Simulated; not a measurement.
# Sb3CuHf2, r2SCAN with spin-orbit coupling: a self-consistent calculation at fixed positions

Program: an electronic-structure code (development build), plane waves with its own PAW datasets. The cell is strained, with displaced atoms. It was generated, and needn't be a real material.

## Input

Lengths are in Å, energies in eV and positions fractional. Keys for the starting density, mixing and convergence are left out.

```yaml
crystal:
  lattice:
    - [3.966481, 0.037196, 0.032716]
    - [0.037196, 3.915034, 0.000833]
    - [0.071702, 0.001825, 8.531708]
  atoms:
    - { symbol: Sb, position: [0.505047, 0.493887, 0.000486] }
    - { symbol: Cu, position: [0.007944, 0.004742, 0.999332], spin: 1, spin_axis: [0.99992, 0.00938, 0.00825] }
    - { symbol: Hf, position: [0.99533, 0.502412, 0.727223] }
    - { symbol: Hf, position: [0.503976, 0.999034, 0.270838] }
    - { symbol: Sb, position: [0.999915, 0.485381, 0.383275] }
    - { symbol: Sb, position: [0.499129, 0.997627, 0.622572] }
kpoints:
  mp_grid: { grid: [5, 5, 2], shift: [0.5, 0.5, 0.5] }
magnetization:
  noncollinear: true
  spin_orbit: true
scf:
  occupations: { method: fermi_dirac, width: 0.0146 }
hamiltonian:
  pseudopotentials: { kind: paw_fr }
  xc: r2scan
basis:
  ecutwfc: 500
```

## Result

- Free energy: -57511.8737 eV per cell, -9585.3123 eV per atom (its zero depends on the PAW datasets)
- Energy extrapolated to zero smearing: -57511.8730 eV per cell
- Valence electrons: 116
- k-points at the start of the run: 50
- Spin: spinor wavefunctions, with every site's spin moment under 0.01 μB

Electrons near each atom are the smooth valence density's integral over a sphere (radii in Å: Sb 1.40, Cu 1.40, Hf 1.40). The spheres may overlap, only waves up to 11 Å⁻¹ are summed, and the values aren't ionic charges.

| Atom | Electrons |
|---|---|
| Sb 1 | 13.22 |
| Cu 2 | 18.46 |
| Hf 3 | 23.90 |
| Hf 4 | 23.89 |
| Sb 5 | 13.32 |
| Sb 6 | 13.32 |

Long-wave Fourier components of the smooth valence density, as its integral over the cell times exp(-iG·r), in electrons:

| h k l | d, Å | Re | Im |
|---|---|---|---|
| 0 0 1 | 8.531 | 5.19 | 0.36 |
| 0 0 2 | 4.265 | -10.9 | -0.48 |
| 1 0 0 | 3.966 | 5.28 | 0.58 |
| 0 1 0 | 3.914 | 5.34 | -1.30 |
| 1 0 1 | 3.619 | 4.91 | 23.8 |
| 1 0 -1 | 3.573 | 5.02 | -24.8 |
| 0 1 1 | 3.558 | 5.05 | -24.3 |
| 0 1 -1 | 3.558 | 6.86 | 23.7 |
| 1 0 2 | 2.929 | 6.46 | 7.00 |
| 0 1 2 | 2.884 | 5.99 | -8.98 |
| 0 1 -2 | 2.884 | 4.04 | 6.64 |
| 1 0 -2 | 2.881 | 6.51 | -9.52 |
| 0 0 3 | 2.844 | 46.9 | -0.25 |
| 1 1 0 | 2.812 | -27.4 | -1.95 |

This state isn't known to be the ground state.
